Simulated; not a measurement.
# Tb4Cd4, PBE +U: a self-consistent calculation at fixed positions

Program: an electronic-structure code (development build), plane waves with its own PAW datasets. The cell is strained, with displaced atoms. It was generated, and needn't be a real material.

## Input

Lengths are in Å, energies in eV and positions fractional. Keys for the starting density, mixing and convergence are left out.

```yaml
crystal:
  lattice:
    - [3.660973, 0.020855, -3.615879]
    - [-0.056176, 7.269392, -0.097886]
    - [3.641545, -0.077031, 3.59645]
  atoms:
    - { symbol: Tb, position: [0.009091, 0.993288, 0.959337] }
    - { symbol: Tb, position: [0.979716, 0.491369, 0.99289] }
    - { symbol: Tb, position: [0.491907, 0.992383, 0.509942] }
    - { symbol: Tb, position: [0.507412, 0.502678, 0.484224] }
    - { symbol: Cd, position: [0.986793, 0.243777, 0.491663] }
    - { symbol: Cd, position: [0.995434, 0.732896, 0.508728] }
    - { symbol: Cd, position: [0.480564, 0.25281, 0.015865] }
    - { symbol: Cd, position: [0.478247, 0.74695, 0.016193] }
kpoints:
  mp_grid: { grid: [4, 3, 4], shift: [0.5, 0.0, 0.0] }
magnetization:
  spin_polarized: true
scf:
  occupations: { method: fermi_dirac }
hamiltonian:
  pseudopotentials: { kind: paw }
  xc: pbe
  hubbard:
    projectors: all-electron-ortho-atomic
    sites: [{ species: Tb, l: f, u_eff: 3.27 }]
basis:
  ecutwfc: 420
```

## Result

- Free energy: -72793.5871 eV per cell, -9099.1984 eV per atom (its zero depends on the PAW datasets)
- Energy extrapolated to zero smearing: -72793.4933 eV per cell
- Valence electrons: 156
- k-points at the start of the run: 24
- Spin: collinear
- Total spin moment of the cell: about -26.6 μB

Electrons near each atom are the smooth valence density's integral over a sphere (radii in Å: Tb 1.40, Cd 1.40). The spheres may overlap, only waves up to 11 Å⁻¹ are summed, and the values aren't ionic charges. The spin moments are the program's own, from other spheres that don't overlap.

| Atom | Electrons | Spin moment, μB |
|---|---|---|
| Tb 1 | 16.76 | -6.24 |
| Tb 2 | 16.76 | -6.26 |
| Tb 3 | 16.75 | -6.27 |
| Tb 4 | 16.77 | -6.24 |
| Cd 5 | 18.91 | -0.03 |
| Cd 6 | 18.93 | -0.02 |
| Cd 7 | 18.91 | -0.02 |
| Cd 8 | 18.92 | -0.03 |

Long-wave Fourier components of the smooth valence density, as its integral over the cell times exp(-iG·r), in electrons:

| h k l | d, Å | Re | Im |
|---|---|---|---|
| 0 1 0 | 7.267 | -1.96 | 0.81 |
| 1 0 0 | 5.145 | 0.11 | -1.51 |
| 0 0 1 | 5.116 | -0.54 | 0.62 |
| 0 1 -1 | 4.244 | 1.87 | -6.28 |
| 1 1 0 | 4.216 | 0.88 | -5.05 |
| 1 -1 0 | 4.183 | -1.65 | -2.84 |
| 0 1 1 | 4.125 | -1.77 | 4.14 |
| 1 0 1 | 3.651 | -8.32 | 2.88 |
| 0 2 0 | 3.633 | -7.80 | -1.11 |
| 1 0 -1 | 3.605 | -8.10 | -12.0 |
| 1 -1 1 | 3.283 | 3.56 | -1.17 |
| 1 1 -1 | 3.265 | 2.11 | -0.59 |
| 1 1 1 | 3.242 | -0.66 | 0.03 |
| 1 -1 -1 | 3.195 | -0.19 | -2.13 |

This state isn't known to be the ground state. An open f shell has many self-consistent states, and a run often ends in a higher one.
